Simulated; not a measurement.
# AgTe, a composed functional: a self-consistent calculation at fixed positions

Program: an electronic-structure code (development build), plane waves with its own PAW datasets. The cell is a known structure type with other elements put in, then strained and with its atoms displaced. It was generated, and needn't be a real material.

## Input

Lengths are in Å, energies in eV and positions fractional. Keys for the starting density, mixing and convergence are left out.

```yaml
crystal:
  lattice:
    - [-0.040768, 2.972706, 2.922335]
    - [2.908689, -0.020221, 2.901788]
    - [2.947814, 2.991284, -0.059346]
  atoms:
    - { symbol: Ag, position: [0.000762, 0.000473, 0.97227] }
    - { symbol: Te, position: [0.236361, 0.214026, 0.263583] }
kpoints:
  mp_grid: { grid: [3, 3, 3], shift: [0, 0, 0] }
magnetization:
  spin_polarized: false
scf:
  occupations: { method: fermi_dirac }
hamiltonian:
  pseudopotentials: { kind: paw }
  xc: { exchange: pbe, correlation: pbe, exx: { coeff: 0.237 } }
basis:
  ecutwfc: 420
```

## Result

The hybrid ran on the mesh above. Its free energy and density were then corrected to a 5×5×5 mesh, by adding the change that a PBE run showed between the two meshes.

- Free energy: -14575.7241 eV per cell, -7287.8620 eV per atom (its zero depends on the PAW datasets)
- Valence electrons: 35
- k-points at the start of the run: 14
- Spin: not polarised

Electrons near each atom are the smooth valence density's integral over a sphere (radii in Å: Ag 1.40, Te 1.40). The spheres may overlap, only waves up to 11 Å⁻¹ are summed, and the values aren't ionic charges.

| Atom | Electrons |
|---|---|
| Ag 1 | 18.41 |
| Te 2 | 14.28 |

Long-wave Fourier components of the smooth valence density, as the integral over the cell of the density times exp(-iG·r), in electrons:

| h k l | d, Å | Re | Im |
|---|---|---|---|
| 0 0 1 | 3.464 | 12.7 | -8.01 |
| 1 0 0 | 3.435 | 14.7 | -10.4 |
| 0 1 0 | 3.402 | 16.0 | -10.2 |
| 1 1 1 | 3.372 | 11.1 | 12.3 |
| 1 0 1 | 2.992 | 3.07 | 2.11 |
| 0 1 1 | 2.948 | 3.12 | 0.83 |
| 1 1 0 | 2.941 | 3.68 | -2.92 |
| 0 1 -1 | 2.111 | 14.9 | 0.38 |
| 1 0 -1 | 2.111 | 15.1 | -0.52 |
| 1 -1 0 | 2.101 | 15.3 | -0.92 |
| 1 1 2 | 2.099 | 14.7 | 3.86 |
| 2 1 1 | 2.084 | 14.7 | 3.34 |
| 1 2 1 | 2.054 | 14.2 | 4.14 |
| 1 0 2 | 1.810 | 7.19 | 7.57 |

This state isn't known to be the ground state.
